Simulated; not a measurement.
# O3LaV, CAM-B3LYP: a self-consistent calculation at fixed positions

Program: an electronic-structure code (development build), plane waves with its own PAW datasets. The cell matches entry 4124856 of the Crystallography Open Database, at 0.989 times its volume per atom.

## Input

Lengths are in Å, energies in eV and positions fractional. Keys for the starting density, mixing and convergence are left out.

```yaml
crystal:
  lattice:
    - [3.896199, 0.0, 0.0]
    - [0.0, 3.896199, 0.0]
    - [0.0, 0.0, 3.896199]
  atoms:
    - { symbol: O, position: [0.5, 0.5, 0.0], spin: 0.0 }
    - { symbol: O, position: [0.0, 0.5, 0.5], spin: 0.0 }
    - { symbol: O, position: [0.5, 0.0, 0.5], spin: 0.0 }
    - { symbol: La, position: [0.0, 0.0, 0.0], spin: 0.0 }
    - { symbol: V, position: [0.5, 0.5, 0.5], spin: 2.0 }
kpoints:
  mp_grid: { grid: [5, 5, 5], shift: [0, 0, 0] }
magnetization:
  spin_polarized: true
scf:
  occupations: { method: cold, width: 0.0234 }
hamiltonian:
  pseudopotentials: { kind: paw }
  xc: cam_b3lyp
basis:
  ecutwfc: 420
```

## Result

- Free energy: -10907.7971 eV per cell, -2181.5594 eV per atom (its zero depends on the PAW datasets)
- Energy extrapolated to zero smearing: -10907.7971 eV per cell
- Valence electrons: 42
- k-points at the start of the run: 10
- Spin: collinear
- Total spin moment of the cell: about 2.0 μB

Electrons near each atom are the smooth valence density's integral over a sphere (radii in Å: O 0.95, La 1.40, V 1.40). The spheres may overlap, only waves up to 11 Å⁻¹ are summed, and the values aren't ionic charges. The spin moments are the program's own, from other spheres that don't overlap.

| Atom | Electrons | Spin moment, μB |
|---|---|---|
| O 1 | 5.82 | 0.03 |
| O 2 | 5.82 | 0.03 |
| O 3 | 5.82 | 0.03 |
| La 4 | 7.99 | 0.01 |
| V 5 | 13.35 | 1.48 |

Long-wave Fourier components of the smooth valence density, as the integral over the cell of the density times exp(-iG·r), in electrons:

| h k l | d, Å | Re | Im |
|---|---|---|---|
| 0 0 1 | 3.896 | -9.17 | 0.00 |
| 0 1 0 | 3.896 | -9.17 | 0.00 |
| 1 0 0 | 3.896 | -9.17 | 0.00 |
| 0 1 1 | 2.755 | 6.89 | 0.00 |
| 0 1 -1 | 2.755 | 6.79 | 0.00 |
| 1 0 1 | 2.755 | 6.79 | 0.00 |
| 1 0 -1 | 2.755 | 6.89 | 0.00 |
| 1 1 0 | 2.755 | 6.79 | 0.00 |
| 1 -1 0 | 2.755 | 6.89 | 0.00 |
| 1 1 1 | 2.249 | 6.36 | 0.00 |
| 1 1 -1 | 2.249 | 6.36 | 0.00 |
| 1 -1 1 | 2.249 | 6.36 | 0.00 |
| 1 -1 -1 | 2.249 | 6.27 | 0.00 |
| 0 0 2 | 1.948 | 15.7 | 0.00 |

This state isn't known to be the ground state. A hybrid can settle in a wrong state on a partly filled d or f shell, so these values are doubtful.
